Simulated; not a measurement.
# SePb3, a composed functional: a self-consistent calculation at fixed positions

Program: an electronic-structure code (development build), plane waves with its own PAW datasets. The cell is a known structure type with other elements put in, at an estimated volume. It was generated, and needn't be a real material.

## Input

Lengths are in Å, energies in eV and positions fractional. Keys for the starting density, mixing and convergence are left out.

```yaml
crystal:
  lattice:
    - [4.858794, 0.0, 0.0]
    - [0.0, 4.858794, 0.0]
    - [0.0, 0.0, 4.858794]
  atoms:
    - { symbol: Se, position: [0.0, 0.0, 0.0] }
    - { symbol: Pb, position: [0.0, 0.5, 0.5] }
    - { symbol: Pb, position: [0.5, 0.0, 0.5] }
    - { symbol: Pb, position: [0.5, 0.5, 0.0] }
kpoints:
  mp_grid: { grid: [4, 4, 4], shift: [0.5, 0.5, 0.5] }
magnetization:
  spin_polarized: false
scf:
  occupations: { method: methfessel_paxton, width: 0.2191 }
  lower_state_search: "off"
hamiltonian:
  pseudopotentials: { kind: paw }
  xc:
    exchange: { pbe: { weight: 1.0, kappa: 1.132, mu: 0.2079 } }
    correlation: lyp
basis:
  ecutwfc: 420
```

## Result

- Free energy: -41103.6851 eV per cell, -10275.9213 eV per atom (its zero depends on the PAW datasets)
- Energy extrapolated to zero smearing: -41103.6908 eV per cell
- Valence electrons: 58
- k-points at the start of the run: 4
- Spin: not polarised

Electrons near each atom are the smooth valence density's integral over a sphere (radii in Å: Se 1.40, Pb 1.40). The spheres may overlap, only waves up to 11 Å⁻¹ are summed, and the values aren't ionic charges.

| Atom | Electrons |
|---|---|
| Se 1 | 14.83 |
| Pb 2 | 11.96 |
| Pb 3 | 11.96 |
| Pb 4 | 11.96 |

Long-wave Fourier components of the smooth valence density, as its integral over the cell times exp(-iG·r), in electrons:

| h k l | d, Å | Re | Im |
|---|---|---|---|
| 0 0 1 | 4.859 | 2.93 | 0.00 |
| 0 1 0 | 4.859 | 2.93 | 0.00 |
| 1 0 0 | 4.859 | 2.93 | 0.00 |
| 0 1 1 | 3.436 | 3.43 | 0.00 |
| 0 1 -1 | 3.436 | 3.43 | 0.00 |
| 1 0 1 | 3.436 | 3.43 | 0.00 |
| 1 0 -1 | 3.436 | 3.43 | 0.00 |
| 1 1 0 | 3.436 | 3.43 | 0.00 |
| 1 -1 0 | 3.436 | 3.43 | 0.00 |
| 1 1 1 | 2.805 | 31.2 | 0.00 |
| 1 1 -1 | 2.805 | 31.2 | 0.00 |
| 1 -1 1 | 2.805 | 31.2 | 0.00 |
| 1 -1 -1 | 2.805 | 31.2 | 0.00 |
| 0 0 2 | 2.429 | 26.6 | 0.00 |

This state isn't known to be the ground state.
